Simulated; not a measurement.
# Li3TbBi2RbCd4As3, a composed functional: a self-consistent calculation at fixed positions

Program: an electronic-structure code (development build), plane waves with its own PAW datasets. The cell is a stack of two films. It was generated, and needn't be a real material.

## Input

Lengths are in Å, energies in eV and positions fractional. Keys for the starting density, mixing and convergence are left out.

```yaml
crystal:
  lattice:
    - [4.715893, 0.001981, -0.148195]
    - [-2.359659, -4.009193, 0.071533]
    - [-0.653568, 0.013062, 20.239443]
  atoms:
    - { symbol: Li, position: [0.966783, 0.603462, 0.195737] }
    - { symbol: Li, position: [0.610495, 0.890733, 0.086008] }
    - { symbol: Li, position: [0.344699, 0.279639, 0.14251] }
    - { symbol: Tb, position: [0.362469, 0.254916, 0.329248] }
    - { symbol: Bi, position: [0.002309, 0.606283, 0.04334] }
    - { symbol: Bi, position: [0.61247, 0.89914, 0.228124] }
    - { symbol: Rb, position: [0.607302, 0.869276, 0.932567] }
    - { symbol: Cd, position: [0.992418, 0.531135, 0.7945] }
    - { symbol: Cd, position: [0.94256, 0.496294, 0.478972] }
    - { symbol: Cd, position: [0.622327, 0.830423, 0.595673] }
    - { symbol: Cd, position: [0.322012, 0.180807, 0.701464] }
    - { symbol: As, position: [0.691514, 0.864779, 0.469601] }
    - { symbol: As, position: [0.328881, 0.166245, 0.829487] }
    - { symbol: As, position: [0.98964, 0.462831, 0.64731] }
kpoints:
  mp_grid: { grid: [5, 5, 1], shift: [0.5, 0.5, 0.0] }
magnetization:
  spin_polarized: false
scf:
  occupations: { method: fermi_dirac }
  lower_state_search: "off"
hamiltonian:
  pseudopotentials: { kind: paw }
  xc: { exchange: { rpbe: 0.54, pbe: 0.46 }, correlation: pbesol }
basis:
  ecutwfc: 420
```

## Result

- Free energy: -86367.1797 eV per cell, -6169.0843 eV per atom (its zero depends on the PAW datasets)
- Energy extrapolated to zero smearing: -86366.6791 eV per cell
- Valence electrons: 192
- k-points at the start of the run: 13
- Spin: not polarised

Electrons near each atom are the smooth valence density's integral over a sphere (radii in Å: Li 1.40, Tb 1.40, Bi 1.40, Rb 1.40, Cd 1.40, As 1.40). The spheres may overlap, only waves up to 11 Å⁻¹ are summed, and the values aren't ionic charges.

| Atom | Electrons |
|---|---|
| Li 1 | 2.75 |
| Li 2 | 2.79 |
| Li 3 | 2.51 |
| Tb 4 | 16.75 |
| Bi 5 | 12.94 |
| Bi 6 | 13.02 |
| Rb 7 | 7.52 |
| Cd 8 | 18.70 |
| Cd 9 | 18.75 |
| Cd 10 | 18.71 |
| Cd 11 | 18.73 |
| As 12 | 14.10 |
| As 13 | 14.06 |
| As 14 | 14.00 |

Long-wave Fourier components of the smooth valence density, as its integral over the cell times exp(-iG·r), in electrons:

| h k l | d, Å | Re | Im |
|---|---|---|---|
| 0 0 1 | 20.209 | -32.1 | 30.5 |
| 0 0 2 | 10.104 | -12.2 | -6.98 |
| 0 0 3 | 6.736 | -6.33 | -7.67 |
| 0 0 4 | 5.052 | 14.1 | -8.81 |
| 1 -1 0 | 4.062 | -16.1 | -3.27 |
| 1 0 0 | 4.059 | 2.38 | 4.04 |
| 0 0 5 | 4.042 | 1.17 | -36.0 |
| 1 -1 -1 | 4.024 | -17.2 | -4.79 |
| 1 0 -1 | 4.022 | -10.4 | -33.7 |
| 0 1 0 | 4.008 | -11.5 | 1.38 |
| 1 -1 1 | 3.941 | 7.80 | -26.7 |
| 1 0 1 | 3.937 | 16.6 | -0.67 |
| 0 1 -1 | 3.933 | -7.08 | 10.2 |
| 0 1 1 | 3.931 | 12.5 | -10.8 |

This state isn't known to be the ground state.
